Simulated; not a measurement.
# Cs2Cu4Br6, a composed functional: a self-consistent calculation at fixed positions

Program: an electronic-structure code (development build), plane waves with its own PAW datasets. The cell is strained, with displaced atoms. It was generated, and needn't be a real material.

## Input

Lengths are in Å, energies in eV and positions fractional. Keys for the starting density, mixing and convergence are left out.

```yaml
crystal:
  lattice:
    - [4.98181, 6.248344, -0.000852]
    - [4.978439, -6.245649, -0.005152]
    - [0.003536, -0.002025, -5.852065]
  atoms:
    - { symbol: Cs, position: [0.682031, 0.327433, 0.743143] }
    - { symbol: Cs, position: [0.326492, 0.683517, 0.252327] }
    - { symbol: Cu, position: [0.851042, 0.834712, 0.009872] }
    - { symbol: Cu, position: [0.155276, 0.152393, 0.48997] }
    - { symbol: Cu, position: [0.152322, 0.150497, 0.997711] }
    - { symbol: Cu, position: [0.836537, 0.844431, 0.510337] }
    - { symbol: Br, position: [0.115268, 0.88028, 0.747855] }
    - { symbol: Br, position: [0.883817, 0.119066, 0.255566] }
    - { symbol: Br, position: [0.598254, 0.82999, 0.754929] }
    - { symbol: Br, position: [0.409686, 0.165614, 0.25348] }
    - { symbol: Br, position: [0.823694, 0.591932, 0.244952] }
    - { symbol: Br, position: [0.161303, 0.403553, 0.746319] }
kpoints:
  mp_grid: { grid: [3, 3, 3], shift: [0.0, 0.5, 0.5] }
magnetization:
  spin_polarized: false
scf:
  occupations: { method: fermi_dirac }
  lower_state_search: "off"
hamiltonian:
  pseudopotentials: { kind: paw }
  xc: { exchange: rpbe, correlation: pbe }
basis:
  ecutwfc: 420
```

## Result

- Free energy: -54628.5543 eV per cell, -4552.3795 eV per atom (its zero depends on the PAW datasets)
- Energy extrapolated to zero smearing: -54628.5543 eV per cell
- Valence electrons: 136
- k-points at the start of the run: 14
- Spin: not polarised

Electrons near each atom are the smooth valence density's integral over a sphere (radii in Å: Cs 1.40, Cu 1.40, Br 1.40). The spheres may overlap, only waves up to 11 Å⁻¹ are summed, and the values aren't ionic charges.

| Atom | Electrons |
|---|---|
| Cs 1 | 6.70 |
| Cs 2 | 6.69 |
| Cu 3 | 18.43 |
| Cu 4 | 18.40 |
| Cu 5 | 18.35 |
| Cu 6 | 18.42 |
| Br 7 | 6.18 |
| Br 8 | 6.18 |
| Br 9 | 6.19 |
| Br 10 | 6.17 |
| Br 11 | 6.19 |
| Br 12 | 6.17 |

Long-wave Fourier components of the smooth valence density, as its integral over the cell times exp(-iG·r), in electrons:

| h k l | d, Å | Re | Im |
|---|---|---|---|
| 1 0 0 | 7.790 | 39.2 | 1.02 |
| 0 1 0 | 7.786 | 38.8 | 1.29 |
| 1 -1 0 | 6.247 | 65.3 | -1.51 |
| 0 0 1 | 5.852 | -0.51 | -0.80 |
| 1 1 0 | 4.980 | -22.3 | -2.03 |
| 0 1 1 | 4.681 | -1.36 | 0.43 |
| 1 0 1 | 4.680 | 0.51 | -0.20 |
| 1 0 -1 | 4.678 | 2.47 | -0.85 |
| 0 1 -1 | 4.675 | -0.13 | 2.02 |
| 1 -1 -1 | 4.272 | 1.72 | -1.76 |
| 1 -1 1 | 4.269 | -1.42 | -3.03 |
| 2 0 0 | 3.895 | -29.4 | -0.74 |
| 0 2 0 | 3.893 | -30.4 | -1.07 |
| 2 -1 0 | 3.843 | 42.3 | 0.09 |

This state isn't known to be the ground state.
